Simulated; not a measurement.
# Sr3As3Na3, PBE0: a self-consistent calculation at fixed positions

Program: an electronic-structure code (development build), plane waves with its own PAW datasets. The cell is strained, with displaced atoms. It was generated, and needn't be a real material.

## Input

Lengths are in Å, energies in eV and positions fractional. Keys for the starting density, mixing and convergence are left out.

```yaml
crystal:
  lattice:
    - [3.735403, 6.662281, 0.058657]
    - [-3.84497, 6.72554, 0.201284]
    - [-0.083528, 0.087892, 4.602198]
  atoms:
    - { symbol: Sr, position: [0.58438, 0.415313, 0.455742] }
    - { symbol: Sr, position: [0.449312, 0.000514, 0.512675] }
    - { symbol: Sr, position: [0.003912, 0.574703, 0.517184] }
    - { symbol: As, position: [0.986097, 0.007313, 0.520576] }
    - { symbol: As, position: [0.332115, 0.332549, 0.997785] }
    - { symbol: As, position: [0.712518, 0.648911, 0.985689] }
    - { symbol: Na, position: [0.234412, 0.767219, 0.000108] }
    - { symbol: Na, position: [0.760882, 0.012658, 0.027287] }
    - { symbol: Na, position: [0.985361, 0.217589, 0.995017] }
kpoints:
  mp_grid: { grid: [2, 2, 2], shift: [0, 0, 0] }
magnetization:
  spin_polarized: false
scf:
  occupations: { method: fermi_dirac, width: 0.0553 }
hamiltonian:
  pseudopotentials: { kind: paw }
  xc: pbe0
basis:
  ecutwfc: 420
```

## Result

The hybrid ran on the mesh above. Its free energy and density were then corrected to a 3×3×4 mesh, by adding the change that a PBE run showed between the two meshes.

- Free energy: -29679.6065 eV per cell, -3297.7341 eV per atom (its zero depends on the PAW datasets)
- Valence electrons: 102
- k-points at the start of the run: 8
- Spin: not polarised

Electrons near each atom are the smooth valence density's integral over a sphere (radii in Å: Sr 1.40, As 1.40, Na 1.40). The spheres may overlap, only waves up to 11 Å⁻¹ are summed, and the values aren't ionic charges.

| Atom | Electrons |
|---|---|
| Sr 1 | 8.03 |
| Sr 2 | 8.00 |
| Sr 3 | 8.06 |
| As 4 | 14.12 |
| As 5 | 14.10 |
| As 6 | 14.11 |
| Na 7 | 8.35 |
| Na 8 | 8.44 |
| Na 9 | 8.42 |

Long-wave Fourier components of the smooth valence density, as the integral over the cell of the density times exp(-iG·r), in electrons:

| h k l | d, Å | Re | Im |
|---|---|---|---|
| 1 1 0 | 6.690 | 2.88 | 3.45 |
| 0 1 0 | 6.636 | 3.35 | -2.53 |
| 1 0 0 | 6.549 | 6.72 | 4.80 |
| 0 0 1 | 4.597 | 15.8 | 1.30 |
| 0 1 1 | 3.872 | -12.4 | 0.47 |
| 1 2 0 | 3.869 | 24.2 | 0.47 |
| 1 1 1 | 3.858 | -7.81 | -2.26 |
| 2 1 0 | 3.817 | 24.7 | -6.52 |
| 1 -1 0 | 3.788 | 19.7 | 0.51 |
| 1 0 -1 | 3.786 | -8.24 | -3.04 |
| 1 0 1 | 3.740 | -5.87 | 2.69 |
| 1 1 -1 | 3.723 | -11.3 | 1.70 |
| 0 1 -1 | 3.692 | -8.88 | -1.32 |
| 2 2 0 | 3.345 | 10.6 | -1.19 |

This state isn't known to be the ground state.
